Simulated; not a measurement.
# W2O4, PBE: a self-consistent calculation at fixed positions

Program: an electronic-structure code (development build), plane waves with its own PAW datasets. The cell is a known structure type with other elements put in, at an estimated volume. It was generated, and needn't be a real material.

## Input

Lengths are in Å, energies in eV and positions fractional. Keys for the starting density, mixing and convergence are left out.

```yaml
crystal:
  lattice:
    - [4.60852484, 0.0, 0.0]
    - [0.0, 4.60852484, 0.0]
    - [0.0, 0.0, 3.02942153]
  atoms:
    - { symbol: W, position: [0.0, 0.0, 0.0], spin: 2.0 }
    - { symbol: W, position: [0.5, 0.5, 0.5], spin: 2.0 }
    - { symbol: O, position: [0.304, 0.304, 0.0] }
    - { symbol: O, position: [0.696, 0.696, 0.0] }
    - { symbol: O, position: [0.804, 0.196, 0.5] }
    - { symbol: O, position: [0.196, 0.804, 0.5] }
kpoints:
  mp_grid: { grid: [4, 4, 6], shift: [0.5, 0.5, 0.5] }
magnetization:
  spin_polarized: true
scf:
  occupations: { method: fermi_dirac, width: 0.0859 }
hamiltonian:
  pseudopotentials: { kind: paw }
  xc: pbe
basis:
  ecutwfc: 420
```

## Result

- Free energy: -23039.0467 eV per cell, -3839.8411 eV per atom (its zero depends on the PAW datasets)
- Energy extrapolated to zero smearing: -23038.9972 eV per cell
- Valence electrons: 52
- k-points at the start of the run: 9
- Spin: collinear, with every site's spin moment under 0.01 μB

Electrons near each atom are the smooth valence density's integral over a sphere (radii in Å: W 1.40, O 0.95). The spheres may overlap, only waves up to 11 Å⁻¹ are summed, and the values aren't ionic charges.

| Atom | Electrons |
|---|---|
| W 1 | 13.25 |
| W 2 | 13.25 |
| O 3 | 5.88 |
| O 4 | 5.88 |
| O 5 | 5.88 |
| O 6 | 5.88 |

Long-wave Fourier components of the smooth valence density, as its integral over the cell times exp(-iG·r), in electrons:

| h k l | d, Å | Re | Im |
|---|---|---|---|
| 1 1 0 | 3.259 | 17.8 | 0.00 |
| 1 -1 0 | 3.259 | 17.8 | 0.00 |
| 0 1 1 | 2.531 | 6.62 | 0.00 |
| 0 1 -1 | 2.531 | 6.62 | 0.00 |
| 1 0 1 | 2.531 | 6.62 | 0.00 |
| 1 0 -1 | 2.531 | 6.62 | 0.00 |
| 0 2 0 | 2.304 | -0.94 | 0.00 |
| 2 0 0 | 2.304 | -0.94 | 0.00 |
| 1 1 1 | 2.219 | -12.3 | 0.00 |
| 1 1 -1 | 2.219 | -12.3 | 0.00 |
| 1 -1 1 | 2.219 | 12.3 | 0.00 |
| 1 -1 -1 | 2.219 | 12.3 | 0.00 |
| 1 2 0 | 2.061 | 7.56 | 0.00 |
| 1 -2 0 | 2.061 | -7.56 | 0.00 |

This state isn't known to be the ground state.
